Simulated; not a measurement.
# Fe2O4Tl2, PBE: a self-consistent calculation at fixed positions

Program: an electronic-structure code (development build), plane waves with its own PAW datasets. The cell is strained, with displaced atoms. It was generated, and needn't be a real material.

## Input

Lengths are in Å, energies in eV and positions fractional. Keys for the starting density, mixing and convergence are left out.

```yaml
crystal:
  lattice:
    - [5.67106, -0.058371, 0.164738]
    - [-2.88608, 4.962639, -0.103513]
    - [0.178317, -3.310399, 5.006484]
  atoms:
    - { symbol: Fe, position: [0.372966, 0.758801, 0.121094] }
    - { symbol: Fe, position: [0.619413, 0.256963, 0.883662] }
    - { symbol: O, position: [0.498803, 0.996146, 0.498676] }
    - { symbol: O, position: [0.495808, 0.997647, 0.992191] }
    - { symbol: O, position: [0.994445, 0.502227, 0.006252] }
    - { symbol: O, position: [0.501378, 0.491926, 0.000403] }
    - { symbol: Tl, position: [0.129851, 0.246131, 0.354346] }
    - { symbol: Tl, position: [0.876146, 0.758419, 0.627082] }
kpoints:
  mp_grid: { grid: [4, 5, 4], shift: [0.5, 0.5, 0.5] }
magnetization:
  spin_polarized: false
scf:
  occupations: { method: fermi_dirac }
  lower_state_search: "off"
hamiltonian:
  pseudopotentials: { kind: paw }
  xc: pbe
basis:
  ecutwfc: 420
```

## Result

- Free energy: -34114.9389 eV per cell, -4264.3674 eV per atom (its zero depends on the PAW datasets)
- Energy extrapolated to zero smearing: -34114.8125 eV per cell
- Valence electrons: 82
- k-points at the start of the run: 40
- Spin: not polarised

Electrons near each atom are the smooth valence density's integral over a sphere (radii in Å: Fe 1.40, O 0.95, Tl 1.40). The spheres may overlap, only waves up to 11 Å⁻¹ are summed, and the values aren't ionic charges.

| Atom | Electrons |
|---|---|
| Fe 1 | 17.07 |
| Fe 2 | 17.69 |
| O 3 | 5.56 |
| O 4 | 5.72 |
| O 5 | 5.68 |
| O 6 | 5.75 |
| Tl 7 | 11.11 |
| Tl 8 | 11.10 |

Long-wave Fourier components of the smooth valence density, as its integral over the cell times exp(-iG·r), in electrons:

| h k l | d, Å | Re | Im |
|---|---|---|---|
| 0 0 1 | 4.986 | 18.1 | -1.09 |
| 0 1 -1 | 4.695 | -15.1 | -1.06 |
| 1 0 0 | 4.694 | -16.7 | -0.68 |
| 1 -1 0 | 4.629 | -15.5 | -2.00 |
| 1 -1 1 | 4.238 | -0.49 | -0.75 |
| 0 1 0 | 4.103 | 0.87 | 0.01 |
| 1 0 -1 | 3.997 | 0.19 | 0.35 |
| 1 0 1 | 3.034 | -36.5 | -0.99 |
| 0 1 -2 | 2.991 | -36.0 | 1.36 |
| 1 -1 -1 | 2.910 | -35.3 | -1.72 |
| 1 -2 1 | 2.869 | 35.0 | 3.53 |
| 2 -1 0 | 2.832 | 34.6 | 1.89 |
| 1 1 -1 | 2.819 | 34.6 | -1.34 |
| 1 -1 2 | 2.625 | -3.56 | -0.97 |

This state isn't known to be the ground state.
